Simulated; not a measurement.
# K2NiO2, PBE0: a self-consistent calculation at fixed positions

Program: an electronic-structure code (development build), plane waves with its own PAW datasets. The cell is strained, with displaced atoms. It was generated, and needn't be a real material.

## Input

Lengths are in Å, energies in eV and positions fractional. Keys for the starting density, mixing and convergence are left out.

```yaml
crystal:
  lattice:
    - [0.003943, 3.900112, 0.030346]
    - [3.854361, 0.003943, 0.015711]
    - [1.903637, 1.902746, -6.349654]
  atoms:
    - { symbol: K, position: [0.648115, 0.647128, 0.687594] }
    - { symbol: K, position: [0.331276, 0.3396, 0.313714] }
    - { symbol: Ni, position: [0.997429, 0.011735, 0.000103], spin: 2.0 }
    - { symbol: O, position: [0.853558, 0.862862, 0.269618] }
    - { symbol: O, position: [0.136078, 0.118916, 0.734647] }
kpoints:
  mp_grid: { grid: [3, 3, 2], shift: [0, 0, 0] }
magnetization:
  spin_polarized: true
scf:
  occupations: { method: gaussian, width: 0.0226 }
hamiltonian:
  pseudopotentials: { kind: paw }
  xc: pbe0
basis:
  ecutwfc: 420
```

## Result

The hybrid ran on the mesh above. Its free energy and density were then corrected to a 5×5×3 mesh, by adding the change that a PBE run showed between the two meshes.

- Free energy: -10051.6598 eV per cell, -2010.3320 eV per atom (its zero depends on the PAW datasets)
- Valence electrons: 48
- k-points at the start of the run: 10
- Spin: collinear
- Total spin moment of the cell: about 2.0 μB

Electrons near each atom are the smooth valence density's integral over a sphere (radii in Å: K 1.40, Ni 1.38, O 0.95). The spheres may overlap, only waves up to 11 Å⁻¹ are summed, and the values aren't ionic charges. The spin moments are the program's own, from other spheres that don't overlap.

| Atom | Electrons | Spin moment, μB |
|---|---|---|
| K 1 | 7.87 | 0.00 |
| K 2 | 7.87 | 0.00 |
| Ni 3 | 18.51 | 1.42 |
| O 4 | 5.68 | 0.25 |
| O 5 | 5.70 | 0.26 |

Long-wave Fourier components of the smooth valence density, as its integral over the cell times exp(-iG·r), in electrons:

| h k l | d, Å | Re | Im |
|---|---|---|---|
| 0 0 1 | 6.372 | 9.47 | 0.02 |
| 1 0 0 | 3.745 | 14.7 | 0.03 |
| 1 0 1 | 3.713 | 15.1 | -0.05 |
| 0 1 0 | 3.697 | 14.9 | -0.95 |
| 0 1 1 | 3.681 | 14.7 | -1.04 |
| 0 0 2 | 3.186 | -3.05 | 0.30 |
| 1 0 -1 | 2.895 | 15.4 | 0.54 |
| 0 1 -1 | 2.866 | 15.6 | -1.02 |
| 1 0 2 | 2.851 | 15.7 | 0.69 |
| 0 1 2 | 2.843 | 15.3 | -0.89 |
| 1 1 1 | 2.744 | 30.5 | 0.85 |
| 1 -1 0 | 2.739 | 30.5 | 1.15 |
| 1 1 0 | 2.536 | 8.00 | -1.14 |
| 1 -1 -1 | 2.521 | 7.11 | 1.03 |

This state isn't known to be the ground state.
